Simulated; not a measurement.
# Ag2I2N2H6, PBE: a self-consistent calculation at fixed positions

Program: an electronic-structure code (development build), plane waves with its own PAW datasets. The cell is a known structure type with other elements put in, at an estimated volume. It was generated, and needn't be a real material.

## Input

Lengths are in Å, energies in eV and positions fractional. Keys for the starting density, mixing and convergence are left out.

```yaml
crystal:
  lattice:
    - [4.415868, 0.0, 0.0]
    - [0.0, 6.185017, 0.0]
    - [-0.935346, 0.0, 7.054236]
  atoms:
    - { symbol: Ag, position: [0.66743, 0.25, 0.03322] }
    - { symbol: Ag, position: [0.33257, 0.75, 0.96678] }
    - { symbol: I, position: [0.0431, 0.25, 0.76817] }
    - { symbol: I, position: [0.9569, 0.75, 0.23183] }
    - { symbol: "N", position: [0.4612, 0.25, 0.315] }
    - { symbol: "N", position: [0.5388, 0.75, 0.685] }
    - { symbol: H, position: [0.633923, 0.25, 0.436314] }
    - { symbol: H, position: [0.366077, 0.75, 0.563686] }
    - { symbol: H, position: [0.335108, 0.398626, 0.313801] }
    - { symbol: H, position: [0.664892, 0.898626, 0.686199] }
    - { symbol: H, position: [0.664892, 0.601374, 0.686199] }
    - { symbol: H, position: [0.335108, 0.101374, 0.313801] }
kpoints:
  mp_grid: { grid: [4, 3, 3], shift: [0.5, 0.5, 0.5] }
magnetization:
  spin_polarized: false
scf:
  occupations: { method: fermi_dirac }
  lower_state_search: "off"
hamiltonian:
  pseudopotentials: { kind: paw }
  xc: pbe
total_charge: -2
basis:
  ecutwfc: 420
```

## Result

- Free energy: -31057.3371 eV per cell, -2588.1114 eV per atom (its zero depends on the PAW datasets)
- Energy extrapolated to zero smearing: -31057.2527 eV per cell
- Valence electrons: 90
- k-points at the start of the run: 12
- Spin: not polarised

Electrons near each atom are the smooth valence density's integral over a sphere (radii in Å: Ag 1.40, I 1.40, N 1.02, H 0.66). The spheres may overlap, only waves up to 11 Å⁻¹ are summed, and the values aren't ionic charges.

| Atom | Electrons |
|---|---|
| Ag 1 | 18.13 |
| Ag 2 | 18.13 |
| I 3 | 15.23 |
| I 4 | 15.23 |
| N 5 | 5.34 |
| N 6 | 5.34 |
| H 7 | 0.87 |
| H 8 | 0.87 |
| H 9 | 0.86 |
| H 10 | 0.86 |
| H 11 | 0.86 |
| H 12 | 0.86 |

Long-wave Fourier components of the smooth valence density, as its integral over the cell times exp(-iG·r), in electrons:

| h k l | d, Å | Re | Im |
|---|---|---|---|
| 0 0 1 | 7.054 | 31.2 | 0.00 |
| 0 1 1 | 4.651 | 9.99 | 0.00 |
| 0 1 -1 | 4.651 | -9.99 | 0.00 |
| 1 0 0 | 4.378 | -0.98 | 0.00 |
| 1 0 -1 | 3.960 | -15.7 | 0.00 |
| 1 1 0 | 3.573 | 16.2 | 0.00 |
| 1 -1 0 | 3.573 | -16.2 | 0.00 |
| 0 0 2 | 3.527 | -2.78 | 0.00 |
| 1 0 1 | 3.518 | 0.91 | 0.00 |
| 1 1 -1 | 3.335 | -8.72 | 0.00 |
| 1 -1 -1 | 3.335 | 8.72 | 0.00 |
| 0 2 0 | 3.092 | -54.3 | 0.00 |
| 0 1 2 | 3.064 | 1.09 | 0.00 |
| 0 1 -2 | 3.064 | -1.09 | 0.00 |

This state isn't known to be the ground state.
